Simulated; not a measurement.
# F2Ba2O2Pd, a composed functional: a self-consistent calculation at fixed positions

Program: an electronic-structure code (development build), plane waves with its own PAW datasets. The cell is strained, with displaced atoms. It was generated, and needn't be a real material.

## Input

Lengths are in Å, energies in eV and positions fractional. Keys for the starting density, mixing and convergence are left out.

```yaml
crystal:
  lattice:
    - [-0.057672, 4.152485, 0.03421]
    - [4.122039, -0.057672, -0.006365]
    - [2.042981, 1.989371, -7.016412]
  atoms:
    - { symbol: F, position: [0.755464, 0.258235, 0.498574] }
    - { symbol: F, position: [0.253935, 0.750005, 0.498814] }
    - { symbol: Ba, position: [0.362863, 0.361831, 0.271914] }
    - { symbol: Ba, position: [0.643757, 0.638572, 0.727996] }
    - { symbol: O, position: [0.498718, 0.986059, 0.000514] }
    - { symbol: O, position: [0.00424, 0.493546, 0.999987] }
    - { symbol: Pd, position: [0.990186, 0.003109, 0.003625] }
kpoints:
  mp_grid: { grid: [5, 5, 3], shift: [0.0, 0.0, 0.0] }
magnetization:
  spin_polarized: false
scf:
  occupations: { method: tetrahedron }
  lower_state_search: "off"
hamiltonian:
  pseudopotentials: { kind: paw }
  xc: { exchange: { rpw86: 0.23, b88: 0.77 }, correlation: pbesol }
basis:
  ecutwfc: 420
```

## Result

- Free energy: -21762.8680 eV per cell, -3108.9811 eV per atom (its zero depends on the PAW datasets)
- Valence electrons: 64
- k-points at the start of the run: 38
- Spin: not polarised

Electrons near each atom are the smooth valence density's integral over a sphere (radii in Å: F 0.96, Ba 1.40, O 0.95, Pd 1.40). The spheres may overlap, only waves up to 11 Å⁻¹ are summed, and the values aren't ionic charges.

| Atom | Electrons |
|---|---|
| F 1 | 6.72 |
| F 2 | 6.72 |
| Ba 3 | 7.42 |
| Ba 4 | 7.42 |
| O 5 | 5.63 |
| O 6 | 5.64 |
| Pd 7 | 17.41 |

Long-wave Fourier components of the smooth valence density, as the integral over the cell of the density times exp(-iG·r), in electrons:

| h k l | d, Å | Re | Im |
|---|---|---|---|
| 0 0 1 | 7.030 | 12.3 | -0.51 |
| 1 0 0 | 3.999 | 7.10 | 0.81 |
| 1 0 1 | 3.963 | 6.57 | 0.52 |
| 0 1 1 | 3.957 | 7.02 | -0.35 |
| 0 1 0 | 3.951 | 6.63 | 0.00 |
| 0 0 2 | 3.515 | 26.0 | -0.42 |
| 1 0 -1 | 3.133 | 18.2 | 0.69 |
| 0 1 2 | 3.099 | 17.6 | -0.58 |
| 0 1 -1 | 3.090 | 18.3 | 0.26 |
| 1 0 2 | 3.082 | 17.8 | -0.07 |
| 1 -1 0 | 2.966 | -1.74 | 1.52 |
| 1 1 1 | 2.885 | -1.96 | 0.12 |
| 1 -1 -1 | 2.746 | 12.0 | 1.65 |
| 1 -1 1 | 2.719 | 12.1 | 1.33 |

This state isn't known to be the ground state.
